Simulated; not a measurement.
# Co2Sn2Pr2, PBE: a self-consistent calculation at fixed positions

Program: an electronic-structure code (development build), plane waves with its own PAW datasets. The cell is a known structure type with other elements put in, then strained and with its atoms displaced. It was generated, and needn't be a real material.

## Input

Lengths are in Å, energies in eV and positions fractional. Keys for the starting density, mixing and convergence are left out.

```yaml
crystal:
  lattice:
    - [4.119787, 0.044869, -0.026391]
    - [0.044869, 4.319301, -0.050152]
    - [-0.043609, -0.082873, 7.122675]
  atoms:
    - { symbol: Co, position: [0.937468, 0.963126, 0.991415], spin: 3.0 }
    - { symbol: Co, position: [0.50794, 0.542591, 0.997001], spin: 3.0 }
    - { symbol: Sn, position: [0.949134, 0.504616, 0.844144] }
    - { symbol: Sn, position: [0.511291, 0.946425, 0.183272] }
    - { symbol: Pr, position: [0.977307, 0.522513, 0.340678], spin: 2.0 }
    - { symbol: Pr, position: [0.558228, 0.923471, 0.670915], spin: 2.0 }
kpoints:
  mp_grid: { grid: [5, 4, 3], shift: [0.0, 0.5, 0.5] }
magnetization:
  spin_polarized: true
scf:
  occupations: { method: fermi_dirac, width: 0.0598 }
hamiltonian:
  pseudopotentials: { kind: paw }
  xc: pbe
basis:
  ecutwfc: 420
```

## Result

- Free energy: -36167.9637 eV per cell, -6027.9939 eV per atom (its zero depends on the PAW datasets)
- Energy extrapolated to zero smearing: -36167.8820 eV per cell
- Valence electrons: 88
- k-points at the start of the run: 30
- Spin: collinear
- Total spin moment of the cell: about 4.4 μB

Electrons near each atom are the smooth valence density's integral over a sphere (radii in Å: Co 1.39, Sn 1.40, Pr 1.40). The spheres may overlap, only waves up to 11 Å⁻¹ are summed, and the values aren't ionic charges. The spin moments are the program's own, from other spheres that don't overlap.

| Atom | Electrons | Spin moment, μB |
|---|---|---|
| Co 1 | 17.25 | -0.43 |
| Co 2 | 17.42 | -0.40 |
| Sn 3 | 13.04 | 0.00 |
| Sn 4 | 12.83 | 0.00 |
| Pr 5 | 10.53 | 2.22 |
| Pr 6 | 10.59 | 2.11 |

Long-wave Fourier components of the smooth valence density, as its integral over the cell times exp(-iG·r), in electrons:

| h k l | d, Å | Re | Im |
|---|---|---|---|
| 0 0 1 | 7.121 | 33.1 | 0.53 |
| 0 1 0 | 4.318 | -1.32 | 16.2 |
| 1 0 0 | 4.119 | -1.15 | 14.3 |
| 0 1 -1 | 3.730 | -1.08 | 10.3 |
| 0 1 1 | 3.655 | -0.43 | 2.06 |
| 1 0 -1 | 3.584 | 3.02 | 1.35 |
| 0 0 2 | 3.560 | 10.5 | 4.23 |
| 1 0 1 | 3.547 | -4.03 | 11.0 |
| 1 1 0 | 3.012 | -4.72 | -1.73 |
| 1 -1 0 | 2.949 | 0.88 | 7.74 |
| 1 1 -1 | 2.799 | 19.3 | 0.31 |
| 0 1 -2 | 2.779 | -4.74 | 22.3 |
| 1 1 1 | 2.750 | 19.4 | 2.76 |
| 1 -1 1 | 2.732 | 21.3 | 5.74 |

This state isn't known to be the ground state. An open f shell has many self-consistent states, and a run often ends in a higher one.
